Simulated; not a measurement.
# Cu2Si2Sr, a composed functional: a self-consistent calculation at fixed positions

Program: an electronic-structure code (development build), plane waves with its own PAW datasets. The cell matches entry 7222656 of the Crystallography Open Database, at 0.981 times its volume per atom.

## Input

Lengths are in Å, energies in eV and positions fractional. Keys for the starting density, mixing and convergence are left out.

```yaml
crystal:
  lattice:
    - [0.0, 4.172987, 0.0]
    - [4.172987, 0.0, 0.0]
    - [2.086493, 2.086493, -4.967842]
  atoms:
    - { symbol: Cu, position: [0.75, 0.25, 0.5], spin: 1.0 }
    - { symbol: Cu, position: [0.25, 0.75, 0.5], spin: 1.0 }
    - { symbol: Si, position: [0.379, 0.379, 0.242] }
    - { symbol: Si, position: [0.621, 0.621, 0.758] }
    - { symbol: Sr, position: [0.0, 0.0, 0.0] }
kpoints:
  mp_grid: { grid: [3, 3, 2], shift: [0, 0, 0] }
magnetization:
  spin_polarized: true
scf:
  occupations: { method: fermi_dirac }
hamiltonian:
  pseudopotentials: { kind: paw }
  xc: { exchange: pbe, correlation: pbe, exx: { coeff: 0.162 } }
basis:
  ecutwfc: 420
```

## Result

The hybrid ran on the mesh above. Its free energy and density were then corrected to a 5×5×4 mesh, by adding the change that a PBE run showed between the two meshes.

- Free energy: -18069.0485 eV per cell, -3613.8097 eV per atom (its zero depends on the PAW datasets)
- Valence electrons: 56
- k-points at the start of the run: 8
- Spin: collinear
- Total spin moment of the cell: about -0.1 μB

Electrons near each atom are the smooth valence density's integral over a sphere (radii in Å: Cu 1.40, Si 1.40, Sr 1.40). The spheres may overlap, only waves up to 11 Å⁻¹ are summed, and the values aren't ionic charges. The spin moments are the program's own, from other spheres that don't overlap.

| Atom | Electrons | Spin moment, μB |
|---|---|---|
| Cu 1 | 18.74 | -0.01 |
| Cu 2 | 18.74 | -0.01 |
| Si 3 | 3.54 | -0.01 |
| Si 4 | 3.54 | -0.01 |
| Sr 5 | 8.16 | -0.01 |

Long-wave Fourier components of the smooth valence density, as its integral over the cell times exp(-iG·r), in electrons:

| h k l | d, Å | Re | Im |
|---|---|---|---|
| 0 0 1 | 4.968 | -26.7 | 0.00 |
| 0 1 1 | 3.847 | 3.27 | 0.00 |
| 1 0 1 | 3.847 | 3.27 | 0.00 |
| 0 1 0 | 3.847 | 3.28 | 0.00 |
| 1 0 0 | 3.847 | 3.28 | 0.00 |
| 1 1 1 | 2.951 | -22.4 | 0.00 |
| 1 -1 0 | 2.951 | -22.4 | 0.00 |
| 0 1 2 | 2.594 | 4.59 | 0.00 |
| 0 1 -1 | 2.594 | 4.59 | 0.00 |
| 1 0 2 | 2.594 | 4.59 | 0.00 |
| 1 0 -1 | 2.594 | 4.59 | 0.00 |
| 1 1 2 | 2.537 | 30.5 | 0.00 |
| 1 -1 1 | 2.537 | 30.5 | 0.00 |
| 1 -1 -1 | 2.537 | 30.5 | 0.00 |

This state isn't known to be the ground state.
